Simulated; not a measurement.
# B2Ag2Ba, r2SCAN with spin-orbit coupling: a self-consistent calculation at fixed positions

Program: an electronic-structure code (development build), plane waves with its own PAW datasets. The cell is a known structure type with other elements put in, at an estimated volume. It was generated, and needn't be a real material.

## Input

Lengths are in Å, energies in eV and positions fractional. Keys for the starting density, mixing and convergence are left out.

```yaml
crystal:
  lattice:
    - [0.0, 4.216247, 0.0]
    - [4.216247, 0.0, 0.0]
    - [2.108123, 2.108123, -4.920489]
  atoms:
    - { symbol: B, position: [0.38, 0.38, 0.24] }
    - { symbol: B, position: [0.62, 0.62, 0.76] }
    - { symbol: Ag, position: [0.75, 0.25, 0.5] }
    - { symbol: Ag, position: [0.25, 0.75, 0.5] }
    - { symbol: Ba, position: [0.0, 0.0, 0.0] }
kpoints:
  mp_grid: { grid: [5, 5, 4], shift: [0.0, 0.0, 0.5] }
magnetization:
  noncollinear: true
  spin_orbit: true
scf:
  occupations: { method: fermi_dirac }
hamiltonian:
  pseudopotentials: { kind: paw_fr }
  xc: r2scan
basis:
  ecutwfc: 500
```

## Result

- Free energy: -21453.5071 eV per cell, -4290.7014 eV per atom (its zero depends on the PAW datasets)
- Energy extrapolated to zero smearing: -21453.4521 eV per cell
- Valence electrons: 54
- k-points at the start of the run: 30
- Spin: spinor wavefunctions, with every site's spin moment under 0.01 μB

Electrons near each atom are the smooth valence density's integral over a sphere (radii in Å: B 1.15, Ag 1.40, Ba 1.40). The spheres may overlap, only waves up to 11 Å⁻¹ are summed, and the values aren't ionic charges.

| Atom | Electrons |
|---|---|
| B 1 | 2.37 |
| B 2 | 2.37 |
| Ag 3 | 18.22 |
| Ag 4 | 18.22 |
| Ba 5 | 7.46 |

Long-wave Fourier components of the smooth valence density, as its integral over the cell times exp(-iG·r), in electrons:

| h k l | d, Å | Re | Im |
|---|---|---|---|
| 0 0 1 | 4.920 | -25.5 | 0.00 |
| 0 1 0 | 3.876 | 2.31 | 0.00 |
| 1 0 0 | 3.876 | 2.31 | 0.00 |
| 0 1 1 | 3.876 | 2.32 | 0.00 |
| 1 0 1 | 3.876 | 2.32 | 0.00 |
| 1 -1 0 | 2.981 | -19.1 | 0.00 |
| 1 1 1 | 2.981 | -19.1 | 0.00 |
| 0 1 -1 | 2.589 | 3.69 | 0.00 |
| 1 0 -1 | 2.589 | 3.69 | 0.00 |
| 0 1 2 | 2.589 | 3.69 | 0.00 |
| 1 0 2 | 2.589 | 3.69 | 0.00 |
| 1 1 0 | 2.550 | 24.6 | 0.00 |
| 1 1 2 | 2.550 | 24.6 | 0.00 |
| 1 -1 1 | 2.550 | 24.6 | 0.00 |

This state isn't known to be the ground state.
